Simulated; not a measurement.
# UCo3B2, a composed functional: a self-consistent calculation at fixed positions

Program: an electronic-structure code (development build), plane waves with its own PAW datasets. The cell is a known structure type with other elements put in, at an estimated volume. It was generated, and needn't be a real material.

## Input

Lengths are in Å, energies in eV and positions fractional. Keys for the starting density, mixing and convergence are left out.

```yaml
crystal:
  lattice:
    - [2.54416, 4.406612, 0.0]
    - [-2.54416, 4.406612, 0.0]
    - [0.0, 0.0, 3.183992]
  atoms:
    - { symbol: U, position: [0.0, 0.0, 0.0] }
    - { symbol: Co, position: [0.5, 0.5, 0.5] }
    - { symbol: Co, position: [0.5, 0.0, 0.5] }
    - { symbol: Co, position: [0.0, 0.5, 0.5] }
    - { symbol: B, position: [0.3333, 0.3334, 0.0] }
    - { symbol: B, position: [0.6666, 0.6667, 0.0] }
kpoints:
  mp_grid: { grid: [4, 4, 6], shift: [0.0, 0.0, 0.0] }
magnetization:
  spin_polarized: false
scf:
  occupations: { method: tetrahedron }
  lower_state_search: "off"
hamiltonian:
  pseudopotentials: { kind: paw }
  xc: { exchange: rpbe, correlation: pbe }
basis:
  ecutwfc: 420
```

## Result

- Free energy: -29818.6189 eV per cell, -4969.7698 eV per atom (its zero depends on the PAW datasets)
- Valence electrons: 71
- k-points at the start of the run: 28
- Spin: not polarised

Electrons near each atom are the smooth valence density's integral over a sphere (radii in Å: U 1.40, Co 1.39, B 1.15). The spheres may overlap, only waves up to 11 Å⁻¹ are summed, and the values aren't ionic charges.

| Atom | Electrons |
|---|---|
| U 1 | 10.93 |
| Co 2 | 17.16 |
| Co 3 | 17.16 |
| Co 4 | 17.16 |
| B 5 | 2.80 |
| B 6 | 2.80 |

Long-wave Fourier components of the smooth valence density, as the integral over the cell of the density times exp(-iG·r), in electrons:

| h k l | d, Å | Re | Im |
|---|---|---|---|
| 0 1 0 | 4.407 | -7.93 | 0.00 |
| 1 0 0 | 4.407 | -7.93 | 0.00 |
| 1 1 0 | 4.407 | -7.93 | 0.00 |
| 0 0 1 | 3.184 | -30.0 | 0.00 |
| 0 1 1 | 2.581 | 14.5 | 0.00 |
| 0 1 -1 | 2.581 | 14.5 | 0.00 |
| 1 0 1 | 2.581 | 14.5 | 0.00 |
| 1 0 -1 | 2.581 | 14.5 | 0.00 |
| 1 1 1 | 2.581 | 14.5 | 0.00 |
| 1 1 -1 | 2.581 | 14.5 | 0.00 |
| 1 -1 0 | 2.544 | -5.64 | 0.00 |
| 1 2 0 | 2.544 | -5.64 | 0.00 |
| 2 1 0 | 2.544 | -5.64 | 0.00 |
| 0 2 0 | 2.203 | 33.0 | 0.00 |

This state isn't known to be the ground state. Spin polarisation was switched off, and a magnetic state may lie much lower.
